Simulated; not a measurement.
# Hf4Se4Ni2VGa, r2SCAN: a self-consistent calculation at fixed positions

Program: an electronic-structure code (development build), plane waves with its own PAW datasets. The cell is a stack of two films. It was generated, and needn't be a real material.

## Input

Lengths are in Å, energies in eV and positions fractional. Keys for the starting density, mixing and convergence are left out.

```yaml
crystal:
  lattice:
    - [4.009475, 0.08512, -0.07086]
    - [2.078454, 3.651298, 0.098647]
    - [-0.303417, 0.662926, 16.922303]
  atoms:
    - { symbol: Hf, position: [0.018449, 0.495679, 0.047113] }
    - { symbol: Hf, position: [0.359008, 0.828305, 0.240045] }
    - { symbol: Hf, position: [0.671091, 0.182593, 0.430803] }
    - { symbol: Hf, position: [0.010352, 0.491793, 0.617664] }
    - { symbol: Se, position: [0.670443, 0.183124, 0.142968] }
    - { symbol: Se, position: [0.008614, 0.536613, 0.337092] }
    - { symbol: Se, position: [0.353808, 0.840016, 0.523221] }
    - { symbol: Se, position: [0.680113, 0.177829, 0.713925] }
    - { symbol: Ni, position: [0.720427, 0.349584, 0.861771] }
    - { symbol: Ni, position: [0.387688, 0.036525, 0.959177] }
    - { symbol: V, position: [0.047044, 0.713196, 0.910527] }
    - { symbol: Ga, position: [0.348468, 0.049625, 0.815747] }
kpoints:
  mp_grid: { grid: [5, 5, 1], shift: [0.0, 0.5, 0.0] }
magnetization:
  spin_polarized: false
scf:
  occupations: { method: fermi_dirac }
  lower_state_search: "off"
hamiltonian:
  pseudopotentials: { kind: paw }
  xc: r2scan
basis:
  ecutwfc: 500
```

## Result

- Free energy: -103246.6087 eV per cell, -8603.8841 eV per atom (its zero depends on the PAW datasets)
- Energy extrapolated to zero smearing: -103246.4472 eV per cell
- Valence electrons: 230
- k-points at the start of the run: 13
- Spin: not polarised

Electrons near each atom are the smooth valence density's integral over a sphere (radii in Å: Hf 1.40, Se 1.40, Ni 1.38, V 1.40, Ga 1.40). The spheres may overlap, only waves up to 11 Å⁻¹ are summed, and the values aren't ionic charges.

| Atom | Electrons |
|---|---|
| Hf 1 | 24.04 |
| Hf 2 | 23.76 |
| Hf 3 | 23.79 |
| Hf 4 | 23.76 |
| Se 5 | 15.21 |
| Se 6 | 15.23 |
| Se 7 | 15.23 |
| Se 8 | 15.16 |
| Ni 9 | 17.86 |
| Ni 10 | 17.97 |
| V 11 | 12.38 |
| Ga 12 | 12.29 |

Long-wave Fourier components of the smooth valence density, as its integral over the cell times exp(-iG·r), in electrons:

| h k l | d, Å | Re | Im |
|---|---|---|---|
| 0 0 1 | 16.877 | 11.2 | 2.03 |
| 0 0 2 | 8.438 | 13.8 | 11.0 |
| 0 0 3 | 5.626 | 0.85 | 16.2 |
| 0 0 4 | 4.219 | -9.98 | 6.31 |
| 0 1 0 | 3.598 | -3.59 | -20.2 |
| 0 1 1 | 3.576 | 21.7 | -6.11 |
| 1 1 0 | 3.566 | -19.0 | 0.98 |
| 1 1 1 | 3.492 | -17.1 | -12.7 |
| 1 1 -1 | 3.486 | -15.0 | 2.17 |
| 0 1 -1 | 3.465 | -19.3 | -0.35 |
| 1 0 0 | 3.436 | -0.06 | 3.88 |
| 1 0 -1 | 3.414 | 11.4 | -14.6 |
| 0 1 2 | 3.406 | -2.41 | 15.4 |
| 0 0 5 | 3.375 | 6.33 | -27.7 |

This state isn't known to be the ground state.
